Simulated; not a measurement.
# Te4Pb4, PBEsol: a self-consistent calculation at fixed positions

Program: an electronic-structure code (development build), plane waves with its own PAW datasets. The cell is disordered. It was generated, and needn't be a real material.

## Input

Lengths are in Å, energies in eV and positions fractional. Keys for the starting density, mixing and convergence are left out.

```yaml
crystal:
  lattice:
    - [6.07173, -0.366474, 0.369506]
    - [1.792407, 5.015611, -0.216461]
    - [-0.714207, -1.001547, 7.928905]
  atoms:
    - { symbol: Te, position: [0.311326, 0.209367, 0.938618] }
    - { symbol: Te, position: [0.848627, 0.42418, 0.46357] }
    - { symbol: Te, position: [0.095518, 0.745434, 0.839552] }
    - { symbol: Te, position: [0.906283, 0.896359, 0.202866] }
    - { symbol: Pb, position: [0.680567, 0.028438, 0.641444] }
    - { symbol: Pb, position: [0.413009, 0.236931, 0.321711] }
    - { symbol: Pb, position: [0.244909, 0.840557, 0.498845] }
    - { symbol: Pb, position: [0.764509, 0.392229, 0.009448] }
kpoints:
  mp_grid: { grid: [3, 4, 3], shift: [0.5, 0.0, 0.0] }
magnetization:
  spin_polarized: false
scf:
  occupations: { method: fermi_dirac }
  lower_state_search: "off"
hamiltonian:
  pseudopotentials: { kind: paw }
  xc: pbesol
basis:
  ecutwfc: 420
```

## Result

- Free energy: -74625.0989 eV per cell, -9328.1374 eV per atom (its zero depends on the PAW datasets)
- Energy extrapolated to zero smearing: -74625.0226 eV per cell
- Valence electrons: 120
- k-points at the start of the run: 19
- Spin: not polarised

Electrons near each atom are the smooth valence density's integral over a sphere (radii in Å: Te 1.40, Pb 1.40). The spheres may overlap, only waves up to 11 Å⁻¹ are summed, and the values aren't ionic charges.

| Atom | Electrons |
|---|---|
| Te 1 | 14.08 |
| Te 2 | 14.05 |
| Te 3 | 14.04 |
| Te 4 | 14.08 |
| Pb 5 | 12.02 |
| Pb 6 | 12.01 |
| Pb 7 | 12.01 |
| Pb 8 | 11.92 |

Long-wave Fourier components of the smooth valence density, as its integral over the cell times exp(-iG·r), in electrons:

| h k l | d, Å | Re | Im |
|---|---|---|---|
| 0 0 1 | 7.877 | -2.07 | -1.84 |
| 1 0 0 | 5.854 | 12.0 | 2.75 |
| 0 1 0 | 5.031 | 10.6 | -8.08 |
| 1 0 1 | 4.773 | 12.1 | -5.28 |
| 0 1 -1 | 4.658 | 4.20 | -7.91 |
| 1 0 -1 | 4.628 | -3.19 | -5.12 |
| 1 1 0 | 4.478 | 2.45 | 15.7 |
| 1 1 -1 | 4.157 | -1.94 | 8.30 |
| 0 0 2 | 3.939 | 15.0 | 14.1 |
| 0 1 1 | 3.918 | -10.9 | -4.38 |
| 1 1 1 | 3.673 | -4.92 | 8.87 |
| 0 1 -2 | 3.432 | -24.9 | 0.05 |
| 1 -1 0 | 3.381 | -10.5 | -31.2 |
| 1 0 2 | 3.318 | 20.9 | -0.01 |

This state isn't known to be the ground state.
